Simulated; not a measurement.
# O4BrGdBi2, PBE +U: a self-consistent calculation at fixed positions

Program: an electronic-structure code (development build), plane waves with its own PAW datasets. The cell is strained, with displaced atoms. It was generated, and needn't be a real material.

## Input

Lengths are in Å, energies in eV and positions fractional. Keys for the starting density, mixing and convergence are left out.

```yaml
crystal:
  lattice:
    - [3.761358, 0.027339, 0.04818]
    - [0.027339, 3.843473, -0.002922]
    - [0.113433, -0.006878, 8.940201]
  atoms:
    - { symbol: O, position: [0.500022, 0.005657, 0.841641] }
    - { symbol: O, position: [0.985606, 0.482696, 0.848334] }
    - { symbol: O, position: [0.503352, 0.990337, 0.155148] }
    - { symbol: O, position: [0.005531, 0.501819, 0.153101] }
    - { symbol: Br, position: [0.015065, 0.998673, 0.494971] }
    - { symbol: Gd, position: [0.994031, 0.996509, 0.994753], spin: -3.0 }
    - { symbol: Bi, position: [0.478881, 0.505909, 0.725642] }
    - { symbol: Bi, position: [0.517958, 0.499791, 0.277433] }
kpoints:
  mp_grid: { grid: [5, 5, 2], shift: [0.5, 0.5, 0.5] }
magnetization:
  spin_polarized: true
scf:
  occupations: { method: fermi_dirac }
  lower_state_search: "off"
hamiltonian:
  pseudopotentials: { kind: paw }
  xc: pbe
  hubbard:
    projectors: all-electron-ortho-atomic
    sites: [{ species: Gd, l: f, u_eff: 3.52 }]
basis:
  ecutwfc: 420
```

## Result

- Free energy: -39183.0678 eV per cell, -4897.8835 eV per atom (its zero depends on the PAW datasets)
- Valence electrons: 79
- Spin: collinear
- Total spin moment of the cell: about -7.0 μB

Electrons near each atom are the smooth valence density's integral over a sphere (radii in Å: O 0.95, Br 1.40, Gd 1.40, Bi 1.40). The spheres may overlap, only waves up to 11 Å⁻¹ are summed, and the values aren't ionic charges. The spin moments are the program's own, from other spheres that don't overlap.

| Atom | Electrons | Spin moment, μB |
|---|---|---|
| O 1 | 5.77 | 0.00 |
| O 2 | 5.77 | 0.00 |
| O 3 | 5.74 | 0.00 |
| O 4 | 5.75 | 0.00 |
| Br 5 | 6.11 | 0.00 |
| Gd 6 | 15.88 | -6.82 |
| Bi 7 | 12.86 | 0.00 |
| Bi 8 | 12.84 | 0.00 |

Eigenvalues of the Hubbard occupation matrices (spin up; spin down):

- Gd 6 4f: 0.01 0.01 0.01 0.01 0.01 0.01 0.03; 1.00 1.00 1.00 1.00 1.00 1.00 1.00

Long-wave Fourier components of the smooth valence density, as its integral over the cell times exp(-iG·r), in electrons:

| h k l | d, Å | Re | Im |
|---|---|---|---|
| 0 0 1 | 8.938 | 19.0 | 0.39 |
| 0 0 2 | 4.469 | -9.83 | 1.50 |
| 0 1 0 | 3.843 | -2.70 | 0.28 |
| 1 0 0 | 3.760 | -2.61 | 0.28 |
| 0 1 -1 | 3.533 | 10.5 | -0.39 |
| 0 1 1 | 3.528 | 11.5 | 0.35 |
| 1 0 1 | 3.498 | 13.1 | 1.19 |
| 1 0 -1 | 3.435 | 9.59 | 0.83 |
| 0 0 3 | 2.979 | -2.70 | 0.39 |
| 0 1 -2 | 2.917 | 25.9 | -0.39 |
| 1 0 2 | 2.914 | 26.6 | 0.80 |
| 0 1 2 | 2.911 | 27.8 | 0.59 |
| 1 0 -2 | 2.842 | 27.9 | -0.45 |
| 1 1 0 | 2.707 | 8.90 | -0.40 |

This state isn't known to be the ground state.
